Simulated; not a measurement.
# P2Y2, revPBE: a self-consistent calculation at fixed positions

Program: an electronic-structure code (development build), plane waves with its own PAW datasets. The cell is strained, with displaced atoms. It was generated, and needn't be a real material.

## Input

Lengths are in Å, energies in eV and positions fractional. Keys for the starting density, mixing and convergence are left out.

```yaml
crystal:
  lattice:
    - [-5.762355, 2.883136, 2.881692]
    - [2.881841, -7.0e-06, 2.883026]
    - [2.881271, 2.882759, 0.000564]
  atoms:
    - { symbol: P, position: [0.023231, 0.94444, 0.013295] }
    - { symbol: P, position: [0.539623, 0.529022, 0.461151] }
    - { symbol: "Y", position: [0.278517, 0.79739, 0.743767] }
    - { symbol: "Y", position: [0.769592, 0.213243, 0.293228] }
kpoints:
  mp_grid: { grid: [3, 5, 5], shift: [0.5, 0.5, 0.5] }
magnetization:
  spin_polarized: false
scf:
  occupations: { method: gaussian, width: 0.0207 }
  lower_state_search: "off"
hamiltonian:
  pseudopotentials: { kind: paw }
  xc: revpbe
basis:
  ecutwfc: 420
```

## Result

- Free energy: -9229.2372 eV per cell, -2307.3093 eV per atom (its zero depends on the PAW datasets)
- Energy extrapolated to zero smearing: -9229.2372 eV per cell
- Valence electrons: 32
- k-points at the start of the run: 38
- Spin: not polarised

Electrons near each atom are the smooth valence density's integral over a sphere (radii in Å: P 1.39, Y 1.40). The spheres may overlap, only waves up to 11 Å⁻¹ are summed, and the values aren't ionic charges.

| Atom | Electrons |
|---|---|
| P 1 | 4.58 |
| P 2 | 4.63 |
| Y 3 | 8.81 |
| Y 4 | 8.87 |

Long-wave Fourier components of the smooth valence density, as its integral over the cell times exp(-iG·r), in electrons:

| h k l | d, Å | Re | Im |
|---|---|---|---|
| 1 0 0 | 6.656 | -0.41 | 0.51 |
| 0 1 0 | 3.477 | 3.09 | 1.21 |
| 0 0 1 | 3.476 | -1.83 | -0.62 |
| 1 -1 -1 | 3.476 | -1.09 | -0.26 |
| 1 -1 0 | 3.329 | -6.98 | 0.08 |
| 0 1 1 | 3.329 | -6.99 | 2.51 |
| 2 0 0 | 3.328 | -6.93 | 1.71 |
| 1 0 -1 | 3.328 | -7.18 | -0.87 |
| 1 0 1 | 2.883 | 12.9 | -2.98 |
| 1 1 0 | 2.883 | 12.5 | -2.12 |
| 2 -1 -1 | 2.881 | 12.6 | -3.33 |
| 1 1 1 | 2.646 | 1.19 | 0.04 |
| 2 -1 0 | 2.645 | -2.03 | 0.11 |
| 2 0 -1 | 2.644 | 2.18 | 0.25 |

This state isn't known to be the ground state.
